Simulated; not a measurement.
# Fe3Ag3Gd3, a composed functional: a self-consistent calculation at fixed positions

Program: an electronic-structure code (development build), plane waves with its own PAW datasets. The cell is a known structure type with other elements put in, at an estimated volume. It was generated, and needn't be a real material.

## Input

Lengths are in Å, energies in eV and positions fractional. Keys for the starting density, mixing and convergence are left out.

```yaml
crystal:
  lattice:
    - [7.221181, 0.0, 0.0]
    - [-3.61059, 6.253727, 0.0]
    - [0.0, 0.0, 3.790686]
  atoms:
    - { symbol: Fe, position: [0.3333, 0.6667, 0.0] }
    - { symbol: Fe, position: [0.6667, 0.3333, 0.0] }
    - { symbol: Fe, position: [0.0, 0.0, 0.5] }
    - { symbol: Ag, position: [0.245, 0.0, 0.0] }
    - { symbol: Ag, position: [0.755, 0.755, 0.0] }
    - { symbol: Ag, position: [0.0, 0.245, 0.0] }
    - { symbol: Gd, position: [0.585, 0.0, 0.5] }
    - { symbol: Gd, position: [0.415, 0.415, 0.5] }
    - { symbol: Gd, position: [0.0, 0.585, 0.5] }
kpoints:
  mp_grid: { grid: [3, 3, 5], shift: [0.0, 0.0, 0.5] }
magnetization:
  spin_polarized: false
scf:
  occupations: { method: fermi_dirac }
  lower_state_search: "off"
hamiltonian:
  pseudopotentials: { kind: paw }
  xc: { exchange: { rpw86: 0.45, pbe: 0.55 }, correlation: lda }
basis:
  ecutwfc: 420
```

## Result

- Free energy: -64834.0549 eV per cell, -7203.7839 eV per atom (its zero depends on the PAW datasets)
- Energy extrapolated to zero smearing: -64833.3257 eV per cell
- Valence electrons: 159
- k-points at the start of the run: 12
- Spin: not polarised

Electrons near each atom are the smooth valence density's integral over a sphere (radii in Å: Fe 1.40, Ag 1.40, Gd 1.40). The spheres may overlap, only waves up to 11 Å⁻¹ are summed, and the values aren't ionic charges.

| Atom | Electrons |
|---|---|
| Fe 1 | 15.65 |
| Fe 2 | 15.65 |
| Fe 3 | 15.69 |
| Ag 4 | 18.27 |
| Ag 5 | 18.27 |
| Ag 6 | 18.27 |
| Gd 7 | 15.97 |
| Gd 8 | 15.97 |
| Gd 9 | 15.97 |

Long-wave Fourier components of the smooth valence density, as its integral over the cell times exp(-iG·r), in electrons:

| h k l | d, Å | Re | Im |
|---|---|---|---|
| 0 1 0 | 6.254 | 6.99 | 0.00 |
| 1 0 0 | 6.254 | 6.99 | 0.00 |
| 1 -1 0 | 6.254 | 6.97 | 0.00 |
| 0 0 1 | 3.791 | 19.1 | 0.00 |
| 1 1 0 | 3.611 | 9.62 | -4.55 |
| 1 -2 0 | 3.611 | 9.62 | -4.55 |
| 2 -1 0 | 3.611 | 9.62 | 4.55 |
| 0 1 1 | 3.242 | -1.77 | 0.00 |
| 0 1 -1 | 3.242 | -1.77 | 0.00 |
| 1 0 1 | 3.242 | -1.77 | 0.00 |
| 1 0 -1 | 3.242 | -1.77 | 0.00 |
| 1 -1 1 | 3.242 | -1.79 | 0.00 |
| 1 -1 -1 | 3.242 | -1.79 | 0.00 |
| 0 2 0 | 3.127 | 8.42 | 0.00 |

A later search on this cell and these settings reached a state 18 meV per atom lower, so the state above isn't the ground state.
